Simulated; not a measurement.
# H4PtNa2Ca2Mo2O8, PBE: a self-consistent calculation at fixed positions

Program: an electronic-structure code (development build), plane waves with its own PAW datasets. The cell is a stack of two films. It was generated, and needn't be a real material.

## Input

Lengths are in Å, energies in eV and positions fractional. Keys for the starting density, mixing and convergence are left out.

```yaml
crystal:
  lattice:
    - [5.114987, 0.008501, -0.012447]
    - [-0.221293, 5.090802, 0.003429]
    - [-0.024491, 0.005658, 10.054838]
  atoms:
    - { symbol: H, position: [0.230519, 0.342846, 0.227025] }
    - { symbol: H, position: [0.441601, 0.134864, 0.076618] }
    - { symbol: H, position: [0.726955, 0.850068, 0.280425] }
    - { symbol: H, position: [0.018164, 0.564728, 0.076305] }
    - { symbol: Pt, position: [0.230562, 0.349183, 0.075635] }
    - { symbol: Na, position: [0.727305, 0.346874, 0.250368] }
    - { symbol: Na, position: [0.232802, 0.848955, 0.25497] }
    - { symbol: Ca, position: [0.560172, 0.27083, 0.447878] }
    - { symbol: Ca, position: [0.055861, 0.270783, 0.742023] }
    - { symbol: Mo, position: [0.055889, 0.77121, 0.448391] }
    - { symbol: Mo, position: [0.556858, 0.767395, 0.739149] }
    - { symbol: O, position: [0.313129, 0.415799, 0.936804] }
    - { symbol: O, position: [0.704743, 0.013194, 0.644524] }
    - { symbol: O, position: [0.794624, 0.122922, 0.935099] }
    - { symbol: O, position: [0.402348, 0.523441, 0.642725] }
    - { symbol: O, position: [0.798597, 0.616572, 0.839605] }
    - { symbol: O, position: [0.903531, 0.528897, 0.546727] }
    - { symbol: O, position: [0.308878, 0.920822, 0.842475] }
    - { symbol: O, position: [0.203859, 0.013688, 0.546678] }
kpoints:
  mp_grid: { grid: [4, 4, 2], shift: [0.5, 0.5, 0.0] }
magnetization:
  spin_polarized: false
scf:
  occupations: { method: fermi_dirac }
  lower_state_search: "off"
hamiltonian:
  pseudopotentials: { kind: paw }
  xc: pbe
basis:
  ecutwfc: 420
```

## Result

- Free energy: -33633.3743 eV per cell, -1770.1776 eV per atom (its zero depends on the PAW datasets)
- Energy extrapolated to zero smearing: -33633.1652 eV per cell
- Valence electrons: 136
- k-points at the start of the run: 16
- Spin: not polarised

Electrons near each atom are the smooth valence density's integral over a sphere (radii in Å: H 0.66, Pt 1.40, Na 1.40, Ca 1.40, Mo 1.40, O 0.95). The spheres may overlap, only waves up to 11 Å⁻¹ are summed, and the values aren't ionic charges.

| Atom | Electrons |
|---|---|
| H 1 | 0.80 |
| H 2 | 0.71 |
| H 3 | 0.56 |
| H 4 | 0.71 |
| Pt 5 | 18.87 |
| Na 6 | 8.42 |
| Na 7 | 8.66 |
| Ca 8 | 8.50 |
| Ca 9 | 8.51 |
| Mo 10 | 13.68 |
| Mo 11 | 14.44 |
| O 12 | 6.19 |
| O 13 | 5.82 |
| O 14 | 5.28 |
| O 15 | 5.81 |
| O 16 | 5.65 |
| O 17 | 5.75 |
| O 18 | 5.61 |
| O 19 | 5.75 |

Long-wave Fourier components of the smooth valence density, as its integral over the cell times exp(-iG·r), in electrons:

| h k l | d, Å | Re | Im |
|---|---|---|---|
| 0 0 1 | 10.055 | -7.14 | 14.5 |
| 1 0 0 | 5.111 | 0.99 | -14.6 |
| 0 1 0 | 5.091 | -7.91 | -5.33 |
| 0 0 2 | 5.027 | -1.66 | -2.68 |
| 1 0 -1 | 4.565 | 5.93 | -3.51 |
| 1 0 1 | 4.547 | -13.0 | -18.6 |
| 0 1 1 | 4.544 | -18.8 | -13.1 |
| 0 1 -1 | 4.540 | 2.02 | -21.6 |
| 1 -1 0 | 3.685 | -1.01 | -1.33 |
| 1 0 -2 | 3.593 | 19.9 | -13.1 |
| 0 1 2 | 3.579 | -15.5 | -5.09 |
| 1 0 2 | 3.575 | 1.40 | -8.26 |
| 0 1 -2 | 3.575 | 5.88 | -19.0 |
| 1 1 0 | 3.534 | -0.49 | 0.76 |

This state isn't known to be the ground state.
